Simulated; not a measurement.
# K4Au15Sn8, a composed functional: a self-consistent calculation at fixed positions

Program: an electronic-structure code (development build), plane waves with its own PAW datasets. The cell is a crystal's, with a point defect. It was generated, and needn't be a real material.

## Input

Lengths are in Å, energies in eV and positions fractional. Keys for the starting density, mixing and convergence are left out.

```yaml
crystal:
  lattice:
    - [0.142554, 9.259106, 8.501999]
    - [4.813679, -4.562937, 4.256042]
    - [4.371883, 4.413316, -3.939965]
  atoms:
    - { symbol: K, position: [0.250165, 0.754632, 0.25656] }
    - { symbol: K, position: [0.745336, 0.255152, 0.776598] }
    - { symbol: K, position: [0.996257, 0.499419, 0.525254] }
    - { symbol: K, position: [0.499505, 0.99521, 0.992165] }
    - { symbol: Au, position: [0.131013, 0.125497, 0.19225] }
    - { symbol: Au, position: [0.618321, 0.596912, 0.690586] }
    - { symbol: Au, position: [0.404031, 0.699068, 0.610856] }
    - { symbol: Au, position: [0.900127, 0.205565, 0.134879] }
    - { symbol: Au, position: [0.462188, 0.48003, 0.228628] }
    - { symbol: Au, position: [0.966307, 0.975438, 0.692854] }
    - { symbol: Au, position: [0.016825, 0.725809, 0.988355] }
    - { symbol: Au, position: [0.533739, 0.234097, 0.439863] }
    - { symbol: Au, position: [0.377245, 0.072436, 0.649381] }
    - { symbol: Au, position: [0.137191, 0.122382, 0.559207] }
    - { symbol: Au, position: [0.626049, 0.622909, 0.042999] }
    - { symbol: Au, position: [0.219685, 0.523376, 0.758669] }
    - { symbol: Au, position: [0.702483, 0.053792, 0.263187] }
    - { symbol: Au, position: [0.270047, 0.275588, 0.026463] }
    - { symbol: Au, position: [0.782455, 0.807482, 0.496352] }
    - { symbol: Sn, position: [0.300241, 0.301634, 0.409349] }
    - { symbol: Sn, position: [0.795308, 0.801758, 0.894512] }
    - { symbol: Sn, position: [0.184685, 0.911525, 0.846637] }
    - { symbol: Sn, position: [0.685345, 0.38518, 0.29496] }
    - { symbol: Sn, position: [0.447507, 0.47824, 0.811572] }
    - { symbol: Sn, position: [0.957199, 0.981813, 0.374357] }
    - { symbol: Sn, position: [0.059045, 0.332561, 0.954307] }
    - { symbol: Sn, position: [0.548874, 0.826296, 0.426118] }
kpoints:
  mp_grid: { grid: [2, 3, 3], shift: [0.5, 0.0, 0.0] }
magnetization:
  spin_polarized: false
scf:
  occupations: { method: fermi_dirac }
  lower_state_search: "off"
hamiltonian:
  pseudopotentials: { kind: paw }
  xc: { exchange: { rpw86: 0.75, rpbe: 0.25 }, correlation: vwn5 }
basis:
  ecutwfc: 420
```

## Result

- Free energy: -254858.8325 eV per cell, -9439.2160 eV per atom (its zero depends on the PAW datasets)
- Energy extrapolated to zero smearing: -254858.6678 eV per cell
- Valence electrons: 433
- k-points at the start of the run: 9
- Spin: not polarised

Electrons near each atom are the smooth valence density's integral over a sphere (radii in Å: K 1.40, Au 1.40, Sn 1.40). The spheres may overlap, only waves up to 11 Å⁻¹ are summed, and the values aren't ionic charges.

| Atom | Electrons |
|---|---|
| K 1 | 7.84 |
| K 2 | 7.84 |
| K 3 | 7.84 |
| K 4 | 7.86 |
| Au 5 | 18.08 |
| Au 6 | 18.02 |
| Au 7 | 17.99 |
| Au 8 | 17.86 |
| Au 9 | 17.88 |
| Au 10 | 18.03 |
| Au 11 | 17.78 |
| Au 12 | 17.99 |
| Au 13 | 17.81 |
| Au 14 | 17.97 |
| Au 15 | 17.96 |
| Au 16 | 17.83 |
| Au 17 | 17.93 |
| Au 18 | 17.95 |
| Au 19 | 17.80 |
| Sn 20 | 12.28 |
| Sn 21 | 12.18 |
| Sn 22 | 12.23 |
| Sn 23 | 12.37 |
| Sn 24 | 12.36 |
| Sn 25 | 12.45 |
| Sn 26 | 12.26 |
| Sn 27 | 12.30 |

Long-wave Fourier components of the smooth valence density, as its integral over the cell times exp(-iG·r), in electrons:

| h k l | d, Å | Re | Im |
|---|---|---|---|
| 1 0 0 | 12.518 | -16.2 | -14.9 |
| 0 1 0 | 7.576 | 15.5 | -15.5 |
| 0 0 1 | 7.056 | -14.1 | 5.73 |
| 1 -1 0 | 6.575 | 103 | 19.3 |
| 1 1 0 | 6.392 | 20.2 | -4.46 |
| 1 0 1 | 6.352 | 70.2 | -0.63 |
| 2 0 0 | 6.259 | 12.1 | -24.6 |
| 0 1 -1 | 6.042 | 19.6 | 12.5 |
| 1 0 -1 | 5.960 | 2.98 | -12.6 |
| 1 -1 1 | 5.642 | 5.73 | 7.19 |
| 1 1 -1 | 5.260 | -8.31 | 6.73 |
| 2 -1 0 | 4.903 | -1.08 | 1.73 |
| 2 0 1 | 4.866 | -24.5 | -18.3 |
| 2 1 0 | 4.751 | -7.78 | 22.1 |

This state isn't known to be the ground state.
